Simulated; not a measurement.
# I3Zr, r2SCAN: a self-consistent calculation at fixed positions

Program: an electronic-structure code (development build), plane waves with its own PAW datasets. The cell is a known structure type with other elements put in, then strained and with its atoms displaced. It was generated, and needn't be a real material.

## Input

Lengths are in Å, energies in eV and positions fractional. Keys for the starting density, mixing and convergence are left out.

```yaml
crystal:
  lattice:
    - [5.400554, 0.001841, 0.034982]
    - [0.001841, 5.419298, 0.098767]
    - [0.034982, 0.098767, 5.304969]
  atoms:
    - { symbol: I, position: [0.011312, 0.503038, 0.455369] }
    - { symbol: I, position: [0.499175, 0.979614, 0.492315] }
    - { symbol: I, position: [0.489064, 0.501622, 0.018169] }
    - { symbol: Zr, position: [0.993734, 0.954815, 0.985419] }
kpoints:
  mp_grid: { grid: [4, 4, 4], shift: [0.5, 0.0, 0.5] }
magnetization:
  spin_polarized: false
scf:
  occupations: { method: fermi_dirac }
  lower_state_search: "off"
hamiltonian:
  pseudopotentials: { kind: paw }
  xc: r2scan
basis:
  ecutwfc: 500
```

## Result

- Free energy: -26777.5233 eV per cell, -6694.3808 eV per atom (its zero depends on the PAW datasets)
- Energy extrapolated to zero smearing: -26777.4068 eV per cell
- Valence electrons: 63
- k-points at the start of the run: 32
- Spin: not polarised

Electrons near each atom are the smooth valence density's integral over a sphere (radii in Å: I 1.40, Zr 1.40). The spheres may overlap, only waves up to 11 Å⁻¹ are summed, and the values aren't ionic charges.

| Atom | Electrons |
|---|---|
| I 1 | 15.04 |
| I 2 | 15.03 |
| I 3 | 15.02 |
| Zr 4 | 9.49 |

Long-wave Fourier components of the smooth valence density, as the integral over the cell of the density times exp(-iG·r), in electrons:

| h k l | d, Å | Re | Im |
|---|---|---|---|
| 0 1 0 | 5.417 | -5.88 | 4.82 |
| 1 0 0 | 5.400 | -5.42 | -1.69 |
| 0 0 1 | 5.302 | -4.95 | -5.40 |
| 0 1 1 | 3.861 | -5.52 | 5.25 |
| 1 1 0 | 3.825 | -5.10 | 2.56 |
| 1 -1 0 | 3.824 | -5.01 | 1.23 |
| 1 0 1 | 3.808 | -4.61 | -0.46 |
| 1 0 -1 | 3.759 | -3.90 | 1.11 |
| 0 1 -1 | 3.721 | -5.38 | -4.25 |
| 1 1 1 | 3.155 | 36.8 | 5.77 |
| 1 -1 -1 | 3.126 | 36.1 | -5.19 |
| 1 -1 1 | 3.077 | 36.5 | 0.27 |
| 1 1 -1 | 3.051 | 35.6 | 0.30 |
| 0 2 0 | 2.708 | 31.5 | 4.60 |

This state isn't known to be the ground state.
